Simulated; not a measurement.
# I4Bi4, PBE: a self-consistent calculation at fixed positions

Program: an electronic-structure code (development build), plane waves with its own PAW datasets. The cell is strained, with displaced atoms. It was generated, and needn't be a real material.

## Input

Lengths are in Å, energies in eV and positions fractional. Keys for the starting density, mixing and convergence are left out.

```yaml
crystal:
  lattice:
    - [-0.003937, 4.430053, -0.001435]
    - [7.200602, -2.221419, 0.005296]
    - [3.216025, 0.000374, -10.007043]
  atoms:
    - { symbol: I, position: [0.781669, 0.718517, 0.640217] }
    - { symbol: I, position: [0.181253, 0.289566, 0.370167] }
    - { symbol: Bi, position: [0.177403, 0.440494, 0.661187] }
    - { symbol: Bi, position: [0.803395, 0.600501, 0.335496] }
    - { symbol: Bi, position: [0.794691, 0.630544, 0.984796] }
    - { symbol: Bi, position: [0.150174, 0.38061, 0.016108] }
    - { symbol: I, position: [0.589866, 0.04143, 0.776739] }
    - { symbol: I, position: [0.467527, 0.966926, 0.206563] }
kpoints:
  mp_grid: { grid: [4, 3, 2], shift: [0.0, 0.0, 0.5] }
magnetization:
  spin_polarized: false
scf:
  occupations: { method: fermi_dirac }
  lower_state_search: "off"
hamiltonian:
  pseudopotentials: { kind: paw }
  xc: pbe
basis:
  ecutwfc: 420
```

## Result

- Free energy: -79637.8652 eV per cell, -9954.7332 eV per atom (its zero depends on the PAW datasets)
- Energy extrapolated to zero smearing: -79637.8403 eV per cell
- Valence electrons: 128
- k-points at the start of the run: 12
- Spin: not polarised

Electrons near each atom are the smooth valence density's integral over a sphere (radii in Å: I 1.40, Bi 1.40). The spheres may overlap, only waves up to 11 Å⁻¹ are summed, and the values aren't ionic charges.

| Atom | Electrons |
|---|---|
| I 1 | 15.09 |
| I 2 | 15.05 |
| Bi 3 | 12.67 |
| Bi 4 | 12.60 |
| Bi 5 | 12.86 |
| Bi 6 | 12.86 |
| I 7 | 15.05 |
| I 8 | 15.02 |

Long-wave Fourier components of the smooth valence density, as the integral over the cell of the density times exp(-iG·r), in electrons:

| h k l | d, Å | Re | Im |
|---|---|---|---|
| 0 0 1 | 10.009 | -0.81 | 0.85 |
| 0 1 0 | 6.855 | -17.8 | 2.88 |
| 0 1 1 | 6.687 | -2.14 | -0.44 |
| 0 0 2 | 5.005 | -16.1 | -2.72 |
| 0 1 -1 | 4.990 | 10.1 | 0.53 |
| 0 1 2 | 4.800 | -13.7 | -3.23 |
| 1 -1 0 | 4.218 | 5.49 | 8.81 |
| 1 0 0 | 4.213 | 1.61 | 7.19 |
| 1 -1 -1 | 4.024 | -4.61 | 0.10 |
| 1 0 1 | 4.021 | -17.9 | 1.95 |
| 1 -1 1 | 3.763 | -22.1 | -1.41 |
| 1 0 -1 | 3.758 | 6.83 | 1.73 |
| 0 2 1 | 3.597 | 20.0 | 2.68 |
| 0 1 -2 | 3.558 | -39.3 | 0.12 |

This state isn't known to be the ground state.
